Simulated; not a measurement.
# Ta2Er2O8, PBE: a self-consistent calculation at fixed positions

Program: an electronic-structure code (development build), plane waves with its own PAW datasets. The cell is strained, with displaced atoms. It was generated, and needn't be a real material.

## Input

Lengths are in Å, energies in eV and positions fractional. Keys for the starting density, mixing and convergence are left out.

```yaml
crystal:
  lattice:
    - [5.384445, 0.001522, 0.001528]
    - [0.001566, 5.539339, 0.001434]
    - [-0.581124, 0.001171, 5.156113]
  atoms:
    - { symbol: Ta, position: [0.253531, 0.308669, 0.003472] }
    - { symbol: Ta, position: [0.750031, 0.681676, 0.009531] }
    - { symbol: Er, position: [0.241157, 0.766402, 0.501661] }
    - { symbol: Er, position: [0.759123, 0.222376, 0.513426] }
    - { symbol: O, position: [0.498942, 0.439957, 0.282618] }
    - { symbol: O, position: [0.01045, 0.433248, 0.733533] }
    - { symbol: O, position: [0.507469, 0.557772, 0.739588] }
    - { symbol: O, position: [0.996017, 0.568702, 0.287502] }
    - { symbol: O, position: [0.098481, 0.086123, 0.266854] }
    - { symbol: O, position: [0.403667, 0.072071, 0.741479] }
    - { symbol: O, position: [0.887514, 0.928998, 0.75761] }
    - { symbol: O, position: [0.599836, 0.918006, 0.259221] }
kpoints:
  mp_grid: { grid: [4, 3, 4], shift: [0.5, 0.0, 0.5] }
magnetization:
  spin_polarized: false
scf:
  occupations: { method: fermi_dirac }
  lower_state_search: "off"
hamiltonian:
  pseudopotentials: { kind: paw }
  xc: pbe
basis:
  ecutwfc: 420
```

## Result

- Free energy: -48587.0033 eV per cell, -4048.9169 eV per atom (its zero depends on the PAW datasets)
- Energy extrapolated to zero smearing: -48586.3644 eV per cell
- Valence electrons: 118
- k-points at the start of the run: 24
- Spin: not polarised

Electrons near each atom are the smooth valence density's integral over a sphere (radii in Å: Ta 1.40, Er 1.40, O 0.95). The spheres may overlap, only waves up to 11 Å⁻¹ are summed, and the values aren't ionic charges.

| Atom | Electrons |
|---|---|
| Ta 1 | 11.28 |
| Ta 2 | 11.38 |
| Er 3 | 20.31 |
| Er 4 | 20.28 |
| O 5 | 5.74 |
| O 6 | 5.79 |
| O 7 | 5.77 |
| O 8 | 5.81 |
| O 9 | 5.64 |
| O 10 | 5.62 |
| O 11 | 5.65 |
| O 12 | 5.63 |

Long-wave Fourier components of the smooth valence density, as its integral over the cell times exp(-iG·r), in electrons:

| h k l | d, Å | Re | Im |
|---|---|---|---|
| 0 1 0 | 5.539 | -3.25 | -0.23 |
| 1 0 0 | 5.351 | 1.53 | 0.49 |
| 0 0 1 | 5.156 | -21.8 | 1.20 |
| 1 0 -1 | 3.939 | -1.11 | 0.75 |
| 1 1 0 | 3.850 | 12.0 | 0.76 |
| 1 -1 0 | 3.847 | -11.5 | 1.55 |
| 0 1 1 | 3.775 | -6.64 | 0.61 |
| 0 1 -1 | 3.773 | -10.4 | -0.75 |
| 1 0 1 | 3.522 | -3.14 | 0.28 |
| 1 1 -1 | 3.210 | -41.3 | -2.95 |
| 1 -1 -1 | 3.210 | 43.4 | 1.27 |
| 1 1 1 | 2.973 | -40.1 | 0.70 |
| 1 -1 1 | 2.971 | 39.1 | -3.05 |
| 0 2 0 | 2.770 | -13.1 | -2.48 |

This state isn't known to be the ground state.
